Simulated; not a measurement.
# La2Cu2Si2, PBEsol: a self-consistent calculation at fixed positions

Program: an electronic-structure code (development build), plane waves with its own PAW datasets. The cell is a slab in vacuum. It was generated, and needn't be a real material.

## Input

Lengths are in Å, energies in eV and positions fractional. Keys for the starting density, mixing and convergence are left out.

```yaml
crystal:
  lattice:
    - [4.108635, 0.0, 0.0]
    - [0.30372, 8.069909, 0.0]
    - [0.0, 0.0, 19.48208782]
  atoms:
    - { symbol: La, position: [0.759615, 0.01662, 0.49903346] }
    - { symbol: La, position: [0.740433, 0.491955, 0.49741919] }
    - { symbol: Cu, position: [0.250607, 0.25127, 0.56370179] }
    - { symbol: Cu, position: [0.242702, 0.757807, 0.44126804] }
    - { symbol: Si, position: [0.243546, 0.742295, 0.55463783] }
    - { symbol: Si, position: [0.279187, 0.243017, 0.43629821] }
kpoints:
  mp_grid: { grid: [5, 3, 1], shift: [0.5, 0.5, 0.0] }
magnetization:
  spin_polarized: false
scf:
  occupations: { method: fermi_dirac }
  lower_state_search: "off"
hamiltonian:
  pseudopotentials: { kind: paw }
  xc: pbesol
efield:
  axis: 3
  dipole_correction: true
basis:
  ecutwfc: 420
```

## Result

- Free energy: -26739.4198 eV per cell, -4456.5700 eV per atom (its zero depends on the PAW datasets)
- Energy extrapolated to zero smearing: -26739.3047 eV per cell
- Valence electrons: 68
- k-points at the start of the run: 8
- Spin: not polarised

Electrons near each atom are the smooth valence density's integral over a sphere (radii in Å: La 1.40, Cu 1.40, Si 1.40). The spheres may overlap, only waves up to 11 Å⁻¹ are summed, and the values aren't ionic charges.

| Atom | Electrons |
|---|---|
| La 1 | 8.23 |
| La 2 | 8.22 |
| Cu 3 | 18.30 |
| Cu 4 | 18.42 |
| Si 5 | 3.15 |
| Si 6 | 3.10 |

Long-wave Fourier components of the smooth valence density, as its integral over the cell times exp(-iG·r), in electrons:

| h k l | d, Å | Re | Im |
|---|---|---|---|
| 0 0 1 | 19.482 | -63.5 | 0.10 |
| 0 0 2 | 9.741 | 51.3 | -0.09 |
| 0 1 0 | 8.070 | 0.70 | -1.50 |
| 0 1 1 | 7.456 | 10.4 | 0.76 |
| 0 1 -1 | 7.456 | -11.7 | 1.57 |
| 0 0 3 | 6.494 | -34.3 | -0.16 |
| 0 1 2 | 6.214 | -19.8 | 0.41 |
| 0 1 -2 | 6.214 | 20.8 | -1.03 |
| 0 1 3 | 5.059 | 26.1 | -1.62 |
| 0 1 -3 | 5.059 | -26.7 | 0.15 |
| 0 0 4 | 4.870 | 16.1 | 0.68 |
| 0 1 4 | 4.170 | -28.3 | 2.48 |
| 0 1 -4 | 4.170 | 28.4 | 0.70 |
| 1 0 0 | 4.106 | 0.39 | -24.6 |

This state isn't known to be the ground state.
